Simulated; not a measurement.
# Os4Te8, a composed functional: a self-consistent calculation at fixed positions

Program: an electronic-structure code (development build), plane waves with its own PAW datasets. The cell is strained, with displaced atoms. It was generated, and needn't be a real material.

## Input

Lengths are in Å, energies in eV and positions fractional. Keys for the starting density, mixing and convergence are left out.

```yaml
crystal:
  lattice:
    - [6.324161, -0.003138, -0.034949]
    - [-0.003138, 6.318216, -0.015917]
    - [-0.034949, -0.015917, 6.324319]
  atoms:
    - { symbol: Os, position: [0.015716, 0.990825, 0.00109] }
    - { symbol: Os, position: [0.471173, 0.008371, 0.482901] }
    - { symbol: Os, position: [0.517279, 0.494561, 0.973785] }
    - { symbol: Os, position: [0.976217, 0.508691, 0.48217] }
    - { symbol: Te, position: [0.363927, 0.382888, 0.382207] }
    - { symbol: Te, position: [0.085817, 0.613154, 0.88065] }
    - { symbol: Te, position: [0.877006, 0.115277, 0.596582] }
    - { symbol: Te, position: [0.635784, 0.891908, 0.125437] }
    - { symbol: Te, position: [0.621761, 0.639092, 0.590709] }
    - { symbol: Te, position: [0.890865, 0.392298, 0.10628] }
    - { symbol: Te, position: [0.095537, 0.886693, 0.361857] }
    - { symbol: Te, position: [0.38463, 0.097538, 0.896187] }
kpoints:
  mp_grid: { grid: [3, 3, 3], shift: [0.5, 0.5, 0.0] }
magnetization:
  spin_polarized: false
scf:
  occupations: { method: cold, width: 0.0449 }
  lower_state_search: "off"
hamiltonian:
  pseudopotentials: { kind: paw }
  xc: { exchange: r2scan, correlation: pbe }
basis:
  ecutwfc: 500
```

## Result

- Free energy: -101535.1107 eV per cell, -8461.2592 eV per atom (its zero depends on the PAW datasets)
- Energy extrapolated to zero smearing: -101535.1107 eV per cell
- Valence electrons: 192
- k-points at the start of the run: 14
- Spin: not polarised

Electrons near each atom are the smooth valence density's integral over a sphere (radii in Å: Os 1.40, Te 1.40). The spheres may overlap, only waves up to 11 Å⁻¹ are summed, and the values aren't ionic charges.

| Atom | Electrons |
|---|---|
| Os 1 | 15.28 |
| Os 2 | 15.12 |
| Os 3 | 14.88 |
| Os 4 | 15.21 |
| Te 5 | 14.34 |
| Te 6 | 14.51 |
| Te 7 | 14.36 |
| Te 8 | 14.43 |
| Te 9 | 14.42 |
| Te 10 | 14.58 |
| Te 11 | 14.56 |
| Te 12 | 14.41 |

Long-wave Fourier components of the smooth valence density, as its integral over the cell times exp(-iG·r), in electrons:

| h k l | d, Å | Re | Im |
|---|---|---|---|
| 0 0 1 | 6.324 | -0.45 | -5.92 |
| 1 0 0 | 6.324 | 5.36 | 3.55 |
| 0 1 0 | 6.318 | 2.44 | 2.62 |
| 1 0 -1 | 4.497 | 2.60 | 1.96 |
| 0 1 -1 | 4.481 | 0.62 | 2.72 |
| 1 -1 0 | 4.472 | 1.06 | -7.86 |
| 1 1 0 | 4.467 | -7.09 | -1.85 |
| 0 1 1 | 4.458 | 0.09 | -3.48 |
| 1 0 1 | 4.447 | 1.24 | -3.60 |
| 1 1 -1 | 3.668 | 5.61 | -1.27 |
| 1 -1 -1 | 3.659 | 3.38 | -3.87 |
| 1 -1 1 | 3.644 | 5.51 | -5.66 |
| 1 1 1 | 3.629 | 9.72 | 2.51 |
| 0 0 2 | 3.162 | 49.9 | 8.43 |

This state isn't known to be the ground state.
